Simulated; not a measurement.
# SnLiMgPd, r2SCAN: a self-consistent calculation at fixed positions

Program: an electronic-structure code (development build), plane waves with its own PAW datasets. The cell is strained, with displaced atoms. It was generated, and needn't be a real material.

## Input

Lengths are in Å, energies in eV and positions fractional. Keys for the starting density, mixing and convergence are left out.

```yaml
crystal:
  lattice:
    - [0.013233, 3.161027, 3.19257]
    - [3.164264, 0.023778, 3.182025]
    - [3.186187, 3.172405, 0.001854]
  atoms:
    - { symbol: Sn, position: [0.997719, 0.993577, 0.009454] }
    - { symbol: Li, position: [0.775123, 0.74329, 0.750681] }
    - { symbol: Mg, position: [0.490556, 0.515721, 0.485375] }
    - { symbol: Pd, position: [0.261662, 0.252716, 0.238265] }
kpoints:
  mp_grid: { grid: [5, 5, 5], shift: [0.5, 0.0, 0.0] }
magnetization:
  spin_polarized: false
scf:
  occupations: { method: fermi_dirac }
  lower_state_search: "off"
hamiltonian:
  pseudopotentials: { kind: paw }
  xc: r2scan
basis:
  ecutwfc: 500
```

## Result

- Free energy: -15158.2060 eV per cell, -3789.5515 eV per atom (its zero depends on the PAW datasets)
- Energy extrapolated to zero smearing: -15158.1902 eV per cell
- Valence electrons: 45
- k-points at the start of the run: 63
- Spin: not polarised

Electrons near each atom are the smooth valence density's integral over a sphere (radii in Å: Sn 1.40, Li 1.40, Mg 1.40, Pd 1.40). The spheres may overlap, only waves up to 11 Å⁻¹ are summed, and the values aren't ionic charges.

| Atom | Electrons |
|---|---|
| Sn 1 | 12.45 |
| Li 2 | 2.94 |
| Mg 3 | 9.09 |
| Pd 4 | 17.50 |

Long-wave Fourier components of the smooth valence density, as the integral over the cell of the density times exp(-iG·r), in electrons:

| h k l | d, Å | Re | Im |
|---|---|---|---|
| 1 1 1 | 3.675 | 1.81 | 10.9 |
| 0 0 1 | 3.672 | 2.85 | -12.6 |
| 1 0 0 | 3.655 | 1.18 | -11.6 |
| 0 1 0 | 3.639 | 1.51 | -10.1 |
| 1 1 0 | 3.186 | 1.76 | 1.52 |
| 0 1 1 | 3.168 | 1.73 | -0.98 |
| 1 0 1 | 3.155 | 1.64 | 1.03 |
| 1 0 -1 | 2.250 | 22.3 | -1.27 |
| 1 1 2 | 2.248 | 22.3 | 0.80 |
| 2 1 1 | 2.246 | 22.2 | -0.47 |
| 1 2 1 | 2.244 | 22.3 | -0.48 |
| 0 1 -1 | 2.237 | 22.1 | -1.27 |
| 1 -1 0 | 2.223 | 22.0 | 0.02 |
| 2 2 1 | 1.921 | -1.10 | -5.26 |

This state isn't known to be the ground state.
